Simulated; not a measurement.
# Mg6Al2, PBE: a self-consistent calculation at fixed positions

Program: an electronic-structure code (development build), plane waves with its own PAW datasets. The cell is a known structure type with other elements put in, then strained and with its atoms displaced. It was generated, and needn't be a real material.

## Input

Lengths are in Å, energies in eV and positions fractional. Keys for the starting density, mixing and convergence are left out.

```yaml
crystal:
  lattice:
    - [4.540196, 0.000518, -0.00051]
    - [-2.269649, 3.931934, -0.001939]
    - [-0.000922, -0.004582, 8.221978]
  atoms:
    - { symbol: Mg, position: [0.339019, 0.676185, 0.563304] }
    - { symbol: Mg, position: [0.656644, 0.28337, 0.07959] }
    - { symbol: Mg, position: [0.319448, 0.577446, 0.91649] }
    - { symbol: Mg, position: [0.652316, 0.317105, 0.388009] }
    - { symbol: Mg, position: [0.035654, 0.052029, 0.250505] }
    - { symbol: Mg, position: [0.032649, 0.023328, 0.762637] }
    - { symbol: Al, position: [0.331078, 0.633201, 0.258856] }
    - { symbol: Al, position: [0.69004, 0.32622, 0.740316] }
kpoints:
  mp_grid: { grid: [5, 5, 3], shift: [0.0, 0.0, 0.0] }
magnetization:
  spin_polarized: false
scf:
  occupations: { method: fermi_dirac }
  lower_state_search: "off"
hamiltonian:
  pseudopotentials: { kind: paw }
  xc: pbe
basis:
  ecutwfc: 420
```

## Result

- Free energy: -12615.0973 eV per cell, -1576.8872 eV per atom (its zero depends on the PAW datasets)
- Energy extrapolated to zero smearing: -12615.0449 eV per cell
- Valence electrons: 66
- k-points at the start of the run: 38
- Spin: not polarised

Electrons near each atom are the smooth valence density's integral over a sphere (radii in Å: Mg 1.40, Al 1.40). The spheres may overlap, only waves up to 11 Å⁻¹ are summed, and the values aren't ionic charges.

| Atom | Electrons |
|---|---|
| Mg 1 | 9.07 |
| Mg 2 | 9.11 |
| Mg 3 | 9.09 |
| Mg 4 | 9.19 |
| Mg 5 | 9.26 |
| Mg 6 | 9.17 |
| Al 7 | 2.37 |
| Al 8 | 2.23 |

Long-wave Fourier components of the smooth valence density, as its integral over the cell times exp(-iG·r), in electrons:

| h k l | d, Å | Re | Im |
|---|---|---|---|
| 0 0 1 | 8.222 | 0.97 | -2.28 |
| 0 0 2 | 4.111 | -3.43 | 3.76 |
| 1 0 0 | 3.932 | -2.05 | -4.17 |
| 0 1 0 | 3.932 | -1.49 | -8.17 |
| 1 -1 0 | 3.932 | 0.52 | 2.82 |
| 0 1 -1 | 3.549 | 11.2 | -3.13 |
| 1 0 -1 | 3.549 | -9.95 | -1.15 |
| 1 -1 1 | 3.547 | -8.07 | 3.78 |
| 1 0 1 | 3.546 | 12.4 | 2.52 |
| 1 -1 -1 | 3.546 | 12.6 | -2.28 |
| 0 1 1 | 3.546 | -13.4 | -5.94 |
| 0 1 -2 | 2.843 | -21.5 | 8.22 |
| 1 0 -2 | 2.843 | -20.6 | -0.75 |
| 1 -1 2 | 2.842 | -19.2 | 7.55 |

This state isn't known to be the ground state.
